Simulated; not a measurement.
# B2OK2Bi2, PBE: a self-consistent calculation at fixed positions

Program: an electronic-structure code (development build), plane waves with its own PAW datasets. The cell is a known structure type with other elements put in, at an estimated volume. It was generated, and needn't be a real material.

## Input

Lengths are in Å, energies in eV and positions fractional. Keys for the starting density, mixing and convergence are left out.

```yaml
crystal:
  lattice:
    - [2.759708, 4.779952, 0.0]
    - [-2.759708, 4.779952, 0.0]
    - [0.0, 0.0, 7.440918]
  atoms:
    - { symbol: B, position: [0.0, 0.0, 0.28] }
    - { symbol: B, position: [0.0, 0.0, 0.72] }
    - { symbol: O, position: [0.0, 0.0, 0.5] }
    - { symbol: K, position: [0.3333, 0.3334, 0.5] }
    - { symbol: K, position: [0.6667, 0.6666, 0.5] }
    - { symbol: Bi, position: [0.3333, 0.3334, 0.0] }
    - { symbol: Bi, position: [0.6667, 0.6666, 0.0] }
kpoints:
  mp_grid: { grid: [4, 4, 3], shift: [0.0, 0.0, 0.0] }
magnetization:
  spin_polarized: false
scf:
  occupations: { method: fermi_dirac }
  lower_state_search: "off"
hamiltonian:
  pseudopotentials: { kind: paw }
  xc: pbe
basis:
  ecutwfc: 420
```

## Result

- Free energy: -28742.3295 eV per cell, -4106.0471 eV per atom (its zero depends on the PAW datasets)
- Energy extrapolated to zero smearing: -28742.2498 eV per cell
- Valence electrons: 60
- k-points at the start of the run: 14
- Spin: not polarised

Electrons near each atom are the smooth valence density's integral over a sphere (radii in Å: B 1.15, O 0.95, K 1.40, Bi 1.40). The spheres may overlap, only waves up to 11 Å⁻¹ are summed, and the values aren't ionic charges.

| Atom | Electrons |
|---|---|
| B 1 | 2.35 |
| B 2 | 2.35 |
| O 3 | 5.65 |
| K 4 | 7.83 |
| K 5 | 7.83 |
| Bi 6 | 12.73 |
| Bi 7 | 12.73 |

Long-wave Fourier components of the smooth valence density, as its integral over the cell times exp(-iG·r), in electrons:

| h k l | d, Å | Re | Im |
|---|---|---|---|
| 0 0 1 | 7.441 | 4.39 | 0.00 |
| 0 1 0 | 4.780 | -8.46 | 0.00 |
| 1 1 0 | 4.780 | -8.44 | 0.00 |
| 1 0 0 | 4.780 | -8.44 | 0.00 |
| 0 1 1 | 4.022 | -9.66 | 0.00 |
| 0 1 -1 | 4.022 | -9.66 | 0.00 |
| 1 1 1 | 4.022 | -9.66 | 0.00 |
| 1 1 -1 | 4.022 | -9.66 | 0.00 |
| 1 0 1 | 4.022 | -9.66 | 0.00 |
| 1 0 -1 | 4.022 | -9.66 | 0.00 |
| 0 0 2 | 3.720 | 32.3 | 0.00 |
| 0 1 2 | 2.936 | -10.4 | 0.00 |
| 0 1 -2 | 2.936 | -10.4 | 0.00 |
| 1 1 2 | 2.936 | -10.4 | 0.00 |

This state isn't known to be the ground state.
